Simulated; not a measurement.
# PrO2Mo, LDA: a self-consistent calculation at fixed positions

Program: an electronic-structure code (development build), plane waves with its own PAW datasets. The cell is a known structure type with other elements put in, then strained and with its atoms displaced. It was generated, and needn't be a real material.

## Input

Lengths are in Å, energies in eV and positions fractional. Keys for the starting density, mixing and convergence are left out.

```yaml
crystal:
  lattice:
    - [3.186882, 0.036963, -0.020567]
    - [-1.56143, 2.82127, 0.033921]
    - [-1.620989, 0.978821, 5.843539]
  atoms:
    - { symbol: Pr, position: [0.000799, 0.001566, 0.987846] }
    - { symbol: O, position: [0.236882, 0.793646, 0.672228] }
    - { symbol: O, position: [0.782427, 0.230739, 0.324729] }
    - { symbol: Mo, position: [0.50079, 0.493392, 0.508718] }
kpoints:
  mp_grid: { grid: [6, 6, 3], shift: [0.5, 0.5, 0.5] }
magnetization:
  spin_polarized: true
  magnetic_field: -13.64
scf:
  occupations: { method: fermi_dirac }
hamiltonian:
  pseudopotentials: { kind: paw }
  xc: lda
basis:
  ecutwfc: 420
```

## Result

- Free energy: -12707.2865 eV per cell, -3176.8216 eV per atom (its zero depends on the PAW datasets)
- Energy extrapolated to zero smearing: -12707.1337 eV per cell
- Valence electrons: 39
- k-points at the start of the run: 54
- Spin: collinear
- Total spin moment of the cell: about -1.4 μB

Electrons near each atom are the smooth valence density's integral over a sphere (radii in Å: Pr 1.40, O 0.95, Mo 1.40). The spheres may overlap, only waves up to 11 Å⁻¹ are summed, and the values aren't ionic charges. The spin moments are the program's own, from other spheres that don't overlap.

| Atom | Electrons | Spin moment, μB |
|---|---|---|
| Pr 1 | 10.68 | -1.99 |
| O 2 | 5.73 | 0.06 |
| O 3 | 5.68 | 0.06 |
| Mo 4 | 12.94 | 0.50 |

Long-wave Fourier components of the smooth valence density, as its integral over the cell times exp(-iG·r), in electrons:

| h k l | d, Å | Re | Im |
|---|---|---|---|
| 0 0 1 | 5.824 | -6.63 | 1.38 |
| 0 0 2 | 2.912 | 7.79 | -0.06 |
| 0 1 0 | 2.795 | -0.47 | -0.50 |
| 1 0 0 | 2.769 | -0.95 | -0.04 |
| 1 -1 -1 | 2.726 | -1.02 | -0.42 |
| 0 1 1 | 2.714 | 3.85 | 0.76 |
| 1 0 -1 | 2.674 | 3.82 | 0.51 |
| 1 -1 0 | 2.610 | 3.56 | -0.42 |
| 0 1 -1 | 2.362 | 15.0 | -0.24 |
| 1 0 1 | 2.358 | 15.3 | -0.39 |
| 1 -1 -2 | 2.349 | 15.2 | -0.18 |
| 0 1 2 | 2.222 | 2.67 | 0.56 |
| 1 0 -2 | 2.192 | 2.87 | -1.44 |
| 1 -1 1 | 2.141 | 2.81 | 0.87 |

This state isn't known to be the ground state. An open f shell has many self-consistent states, and a run often ends in a higher one.
